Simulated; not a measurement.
# I3CsGe, a composed functional: a self-consistent calculation at fixed positions

Program: an electronic-structure code (development build), plane waves with its own PAW datasets. The cell is strained, with displaced atoms. It was generated, and needn't be a real material.

## Input

Lengths are in Å, energies in eV and positions fractional. Keys for the starting density, mixing and convergence are left out.

```yaml
crystal:
  lattice:
    - [4.176614, 2.393554, 3.571932]
    - [-4.206954, 2.461112, 3.561693]
    - [0.043337, -4.838523, 3.555792]
  atoms:
    - { symbol: I, position: [0.48082, 0.009481, 0.529672] }
    - { symbol: I, position: [0.516575, 0.495106, 0.005472] }
    - { symbol: I, position: [0.937366, 0.447846, 0.501923] }
    - { symbol: Cs, position: [0.034105, 0.041714, 0.992017] }
    - { symbol: Ge, position: [0.604343, 0.549331, 0.492788] }
kpoints:
  mp_grid: { grid: [3, 3, 3], shift: [0.0, 0.5, 0.5] }
magnetization:
  spin_polarized: false
scf:
  occupations: { method: gaussian, width: 0.0204 }
  lower_state_search: "off"
hamiltonian:
  pseudopotentials: { kind: paw }
  xc:
    exchange: { pbe: { weight: 1.0, kappa: 1.28, mu: 0.1815 } }
    correlation: pbe
basis:
  ecutwfc: 420
```

## Result

- Free energy: -32367.3858 eV per cell, -6473.4772 eV per atom (its zero depends on the PAW datasets)
- Energy extrapolated to zero smearing: -32367.3858 eV per cell
- Valence electrons: 74
- k-points at the start of the run: 14
- Spin: not polarised

Electrons near each atom are the smooth valence density's integral over a sphere (radii in Å: I 1.40, Cs 1.40, Ge 1.40). The spheres may overlap, only waves up to 11 Å⁻¹ are summed, and the values aren't ionic charges.

| Atom | Electrons |
|---|---|
| I 1 | 15.10 |
| I 2 | 15.11 |
| I 3 | 15.48 |
| Cs 4 | 6.69 |
| Ge 5 | 13.23 |

Long-wave Fourier components of the smooth valence density, as its integral over the cell times exp(-iG·r), in electrons:

| h k l | d, Å | Re | Im |
|---|---|---|---|
| 0 1 0 | 6.034 | -19.5 | -3.98 |
| 0 0 1 | 6.000 | -20.3 | 2.17 |
| 1 0 0 | 5.988 | -19.4 | 11.5 |
| 1 0 1 | 4.316 | 2.37 | -11.1 |
| 1 1 0 | 4.311 | 1.30 | -21.9 |
| 0 1 1 | 4.286 | 2.53 | 3.17 |
| 0 1 -1 | 4.223 | 1.74 | -3.67 |
| 1 -1 0 | 4.191 | 2.75 | -8.37 |
| 1 0 -1 | 4.165 | 1.05 | -8.68 |
| 1 1 1 | 3.563 | 29.0 | 11.5 |
| 1 -1 1 | 3.460 | 27.8 | 2.05 |
| 1 1 -1 | 3.443 | 28.3 | 16.7 |
| 1 -1 -1 | 3.413 | 27.1 | 7.66 |
| 0 2 0 | 3.017 | 38.9 | -1.50 |

This state isn't known to be the ground state.
